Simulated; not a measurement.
# RuMo2B2, PBE: a self-consistent calculation at fixed positions

Program: an electronic-structure code (development build), plane waves with its own PAW datasets. The cell is a known structure type with other elements put in, at an estimated volume. It was generated, and needn't be a real material.

## Input

Lengths are in Å, energies in eV and positions fractional. Keys for the starting density, mixing and convergence are left out.

```yaml
crystal:
  lattice:
    - [0.0, 0.0, 3.279347]
    - [3.645438, -2.346074, 1.639674]
    - [3.645438, 2.346074, -1.639674]
  atoms:
    - { symbol: Ru, position: [0.0, 0.0, 0.0] }
    - { symbol: Mo, position: [0.5, 0.7, 0.7] }
    - { symbol: Mo, position: [0.5, 0.3, 0.3] }
    - { symbol: B, position: [0.8, 0.7, 0.3] }
    - { symbol: B, position: [0.2, 0.3, 0.7] }
kpoints:
  mp_grid: { grid: [7, 5, 5], shift: [0.5, 0.0, 0.0] }
magnetization:
  spin_polarized: false
scf:
  occupations: { method: fermi_dirac }
  lower_state_search: "off"
hamiltonian:
  pseudopotentials: { kind: paw }
  xc: pbe
basis:
  ecutwfc: 420
```

## Result

- Free energy: -16104.3187 eV per cell, -3220.8637 eV per atom (its zero depends on the PAW datasets)
- Energy extrapolated to zero smearing: -16104.2725 eV per cell
- Valence electrons: 50
- k-points at the start of the run: 54
- Spin: not polarised

Electrons near each atom are the smooth valence density's integral over a sphere (radii in Å: Ru 1.40, Mo 1.40, B 1.15). The spheres may overlap, only waves up to 11 Å⁻¹ are summed, and the values aren't ionic charges.

| Atom | Electrons |
|---|---|
| Ru 1 | 15.82 |
| Mo 2 | 12.84 |
| Mo 3 | 12.84 |
| B 4 | 3.19 |
| B 5 | 3.19 |

Long-wave Fourier components of the smooth valence density, as its integral over the cell times exp(-iG·r), in electrons:

| h k l | d, Å | Re | Im |
|---|---|---|---|
| 0 1 0 | 3.946 | 4.61 | 0.00 |
| 0 0 1 | 3.946 | 4.61 | 0.00 |
| 0 1 1 | 3.645 | -0.07 | 0.00 |
| 1 0 -1 | 2.991 | 11.6 | 0.00 |
| 1 1 0 | 2.991 | 11.6 | 0.00 |
| 1 0 0 | 2.688 | -4.17 | 0.00 |
| 1 1 -1 | 2.688 | -4.17 | 0.00 |
| 0 1 -1 | 2.346 | 17.2 | 0.00 |
| 1 2 0 | 2.163 | 14.9 | 0.00 |
| 1 0 -2 | 2.163 | 14.9 | 0.00 |
| 1 1 1 | 2.163 | 14.9 | 0.00 |
| 1 -1 -1 | 2.163 | 14.9 | 0.00 |
| 0 2 1 | 2.158 | 14.1 | 0.00 |
| 0 1 2 | 2.158 | 14.1 | 0.00 |

This state isn't known to be the ground state.
